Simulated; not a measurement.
# Sm3Pd3Ag3, PBE: a self-consistent calculation at fixed positions

Program: an electronic-structure code (development build), plane waves with its own PAW datasets. The cell is a known structure type with other elements put in, then strained and with its atoms displaced. It was generated, and needn't be a real material.

## Input

Lengths are in Å, energies in eV and positions fractional. Keys for the starting density, mixing and convergence are left out.

```yaml
crystal:
  lattice:
    - [3.785678, 6.586308, -0.039632]
    - [-3.823506, 6.608148, -0.016406]
    - [-0.011611, -0.016175, 3.800326]
  atoms:
    - { symbol: Sm, position: [0.604691, 0.386871, 0.470074] }
    - { symbol: Sm, position: [0.396862, 0.029691, 0.496087] }
    - { symbol: Sm, position: [0.99793, 0.609499, 0.474312] }
    - { symbol: Pd, position: [0.998307, 0.029514, 0.429225] }
    - { symbol: Pd, position: [0.327265, 0.369142, 0.026648] }
    - { symbol: Pd, position: [0.668336, 0.690929, 0.015956] }
    - { symbol: Ag, position: [0.258511, 0.76774, 0.969292] }
    - { symbol: Ag, position: [0.762842, 0.997353, 0.971262] }
    - { symbol: Ag, position: [0.031334, 0.252435, 0.998425] }
kpoints:
  mp_grid: { grid: [3, 3, 5], shift: [0.0, 0.5, 0.5] }
magnetization:
  spin_polarized: false
scf:
  occupations: { method: fermi_dirac }
  lower_state_search: "off"
hamiltonian:
  pseudopotentials: { kind: paw }
  xc: pbe
basis:
  ecutwfc: 420
```

## Result

- Free energy: -68414.5117 eV per cell, -7601.6124 eV per atom (its zero depends on the PAW datasets)
- Energy extrapolated to zero smearing: -68413.2576 eV per cell
- Valence electrons: 159
- k-points at the start of the run: 23
- Spin: not polarised

Electrons near each atom are the smooth valence density's integral over a sphere (radii in Å: Sm 1.40, Pd 1.40, Ag 1.40). The spheres may overlap, only waves up to 11 Å⁻¹ are summed, and the values aren't ionic charges.

| Atom | Electrons |
|---|---|
| Sm 1 | 13.72 |
| Sm 2 | 13.71 |
| Sm 3 | 13.73 |
| Pd 4 | 17.45 |
| Pd 5 | 17.40 |
| Pd 6 | 17.30 |
| Ag 7 | 18.11 |
| Ag 8 | 18.17 |
| Ag 9 | 18.22 |

Long-wave Fourier components of the smooth valence density, as its integral over the cell times exp(-iG·r), in electrons:

| h k l | d, Å | Re | Im |
|---|---|---|---|
| 0 1 0 | 6.608 | 10.5 | -2.35 |
| 1 1 0 | 6.597 | 5.58 | 0.64 |
| 1 0 0 | 6.575 | 10.1 | -3.18 |
| 1 2 0 | 3.817 | 13.1 | -3.07 |
| 1 -1 0 | 3.804 | 16.5 | 11.3 |
| 0 0 1 | 3.800 | 26.7 | -7.91 |
| 2 1 0 | 3.798 | 4.66 | -10.3 |
| 1 1 -1 | 3.305 | -4.78 | 1.26 |
| 0 2 0 | 3.304 | 0.41 | -0.09 |
| 1 0 -1 | 3.304 | -4.56 | 0.63 |
| 2 2 0 | 3.299 | 3.84 | 2.40 |
| 0 1 1 | 3.296 | -8.66 | 8.03 |
| 0 1 -1 | 3.293 | -0.52 | 4.86 |
| 2 0 0 | 3.288 | -0.91 | -1.47 |

This state isn't known to be the ground state.
